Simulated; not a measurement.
# V4P4Tm2, r2SCAN: a self-consistent calculation at fixed positions

Program: an electronic-structure code (development build), plane waves with its own PAW datasets. The cell is a known structure type with other elements put in, at an estimated volume. It was generated, and needn't be a real material.

## Input

Lengths are in Å, energies in eV and positions fractional. Keys for the starting density, mixing and convergence are left out.

```yaml
crystal:
  lattice:
    - [0.0, 3.91766942, 0.0]
    - [3.91766942, 0.0, 0.0]
    - [3.91766842, 3.91766842, -9.41053538]
  atoms:
    - { symbol: V, position: [0.75, 0.25, 0.25], spin: 2.0 }
    - { symbol: V, position: [0.75, 0.25, 0.75], spin: -2.0 }
    - { symbol: V, position: [0.25, 0.75, 0.25], spin: 2.0 }
    - { symbol: V, position: [0.25, 0.75, 0.75], spin: -2.0 }
    - { symbol: P, position: [0.375, 0.375, 0.125], spin: 0.0 }
    - { symbol: P, position: [0.375, 0.375, 0.625], spin: 0.0 }
    - { symbol: P, position: [0.625, 0.625, 0.375], spin: 0.0 }
    - { symbol: P, position: [0.625, 0.625, 0.875], spin: 0.0 }
    - { symbol: Tm, position: [0.0, 0.0, 0.0], spin: 2.0 }
    - { symbol: Tm, position: [0.0, 0.0, 0.5], spin: -2.0 }
kpoints:
  mp_grid: { grid: [5, 5, 2], shift: [0.5, 0.5, 0.5] }
magnetization:
  spin_polarized: true
scf:
  occupations: { method: fermi_dirac }
hamiltonian:
  pseudopotentials: { kind: paw }
  xc: r2scan
basis:
  ecutwfc: 500
```

## Result

- Free energy: -40559.6317 eV per cell, -4055.9632 eV per atom (its zero depends on the PAW datasets)
- Energy extrapolated to zero smearing: -40559.4952 eV per cell
- Valence electrons: 118
- k-points at the start of the run: 25 (the crystal's symmetry wasn't imposed)
- Spin: collinear
- Total spin moment of the cell: about -3.4 μB

Electrons near each atom are the smooth valence density's integral over a sphere (radii in Å: V 1.40, P 1.39, Tm 1.40). The spheres may overlap, only waves up to 11 Å⁻¹ are summed, and the values aren't ionic charges. The spin moments are the program's own, from other spheres that don't overlap.

| Atom | Electrons | Spin moment, μB |
|---|---|---|
| V 1 | 12.93 | -0.86 |
| V 2 | 12.93 | -0.86 |
| V 3 | 12.93 | 0.83 |
| V 4 | 12.93 | 0.83 |
| P 5 | 5.34 | 0.00 |
| P 6 | 5.34 | 0.00 |
| P 7 | 5.34 | 0.00 |
| P 8 | 5.34 | 0.00 |
| Tm 9 | 20.95 | -1.67 |
| Tm 10 | 20.95 | -1.67 |

Long-wave Fourier components of the smooth valence density, as its integral over the cell times exp(-iG·r), in electrons:

| h k l | d, Å | Re | Im |
|---|---|---|---|
| 0 0 2 | 4.705 | -4.59 | 0.00 |
| 0 1 0 | 3.617 | 27.5 | 0.00 |
| 1 0 0 | 3.617 | 27.5 | 0.00 |
| 0 1 2 | 3.617 | 27.5 | 0.00 |
| 1 0 2 | 3.617 | 27.5 | 0.00 |
| 1 -1 0 | 2.770 | 4.26 | 0.00 |
| 1 1 2 | 2.770 | 4.26 | 0.00 |
| 0 1 -2 | 2.449 | 30.4 | 0.01 |
| 1 0 -2 | 2.449 | 30.4 | 0.00 |
| 0 1 4 | 2.449 | 30.4 | -0.01 |
| 1 0 4 | 2.449 | 30.4 | 0.00 |
| 1 1 0 | 2.387 | 54.4 | 0.00 |
| 1 -1 2 | 2.387 | 54.4 | 0.00 |
| 1 -1 -2 | 2.387 | 54.4 | 0.00 |

This state isn't known to be the ground state. An open f shell has many self-consistent states, and a run often ends in a higher one.
